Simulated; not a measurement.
# YbB6, PBE: a self-consistent calculation at fixed positions

Program: an electronic-structure code (development build), plane waves with its own PAW datasets. The cell matches entry 2311005 of the Crystallography Open Database, at 1.024 times its volume per atom.

## Input

Lengths are in Å, energies in eV and positions fractional. Keys for the starting density, mixing and convergence are left out.

```yaml
crystal:
  lattice:
    - [4.17695895, 0.0, 0.0]
    - [0.0, 4.17695895, 0.0]
    - [0.0, 0.0, 4.17695895]
  atoms:
    - { symbol: Yb, position: [0.0, 0.0, 0.0] }
    - { symbol: B, position: [0.207, 0.5, 0.5] }
    - { symbol: B, position: [0.5, 0.207, 0.5] }
    - { symbol: B, position: [0.793, 0.5, 0.5] }
    - { symbol: B, position: [0.5, 0.793, 0.5] }
    - { symbol: B, position: [0.5, 0.5, 0.207] }
    - { symbol: B, position: [0.5, 0.5, 0.793] }
kpoints:
  mp_grid: { grid: [4, 4, 4], shift: [0.0, 0.0, 0.0] }
magnetization:
  spin_polarized: true
scf:
  occupations: { method: tetrahedron }
hamiltonian:
  pseudopotentials: { kind: paw }
  xc: pbe
basis:
  ecutwfc: 420
```

## Result

- Free energy: -14733.1984 eV per cell, -2104.7426 eV per atom (its zero depends on the PAW datasets)
- Valence electrons: 42
- k-points at the start of the run: 10
- Spin: collinear, with every site's spin moment under 0.01 μB

Electrons near each atom are the smooth valence density's integral over a sphere (radii in Å: Yb 1.40, B 1.15). The spheres may overlap, only waves up to 11 Å⁻¹ are summed, and the values aren't ionic charges.

| Atom | Electrons |
|---|---|
| Yb 1 | 21.92 |
| B 2 | 3.58 |
| B 3 | 3.58 |
| B 4 | 3.58 |
| B 5 | 3.58 |
| B 6 | 3.58 |
| B 7 | 3.58 |

Long-wave Fourier components of the smooth valence density, as its integral over the cell times exp(-iG·r), in electrons:

| h k l | d, Å | Re | Im |
|---|---|---|---|
| 0 0 1 | 4.177 | 12.0 | 0.00 |
| 0 1 0 | 4.177 | 12.0 | 0.00 |
| 1 0 0 | 4.177 | 12.0 | 0.00 |
| 0 1 1 | 2.954 | 17.6 | 0.00 |
| 0 1 -1 | 2.954 | 17.6 | 0.00 |
| 1 0 1 | 2.954 | 17.6 | 0.00 |
| 1 0 -1 | 2.954 | 17.6 | 0.00 |
| 1 1 0 | 2.954 | 17.6 | 0.00 |
| 1 -1 0 | 2.954 | 17.6 | 0.00 |
| 1 1 1 | 2.412 | 15.8 | 0.00 |
| 1 1 -1 | 2.412 | 15.8 | 0.00 |
| 1 -1 1 | 2.412 | 15.8 | 0.00 |
| 1 -1 -1 | 2.412 | 15.8 | 0.00 |
| 0 0 2 | 2.088 | 13.9 | 0.00 |

This state isn't known to be the ground state.
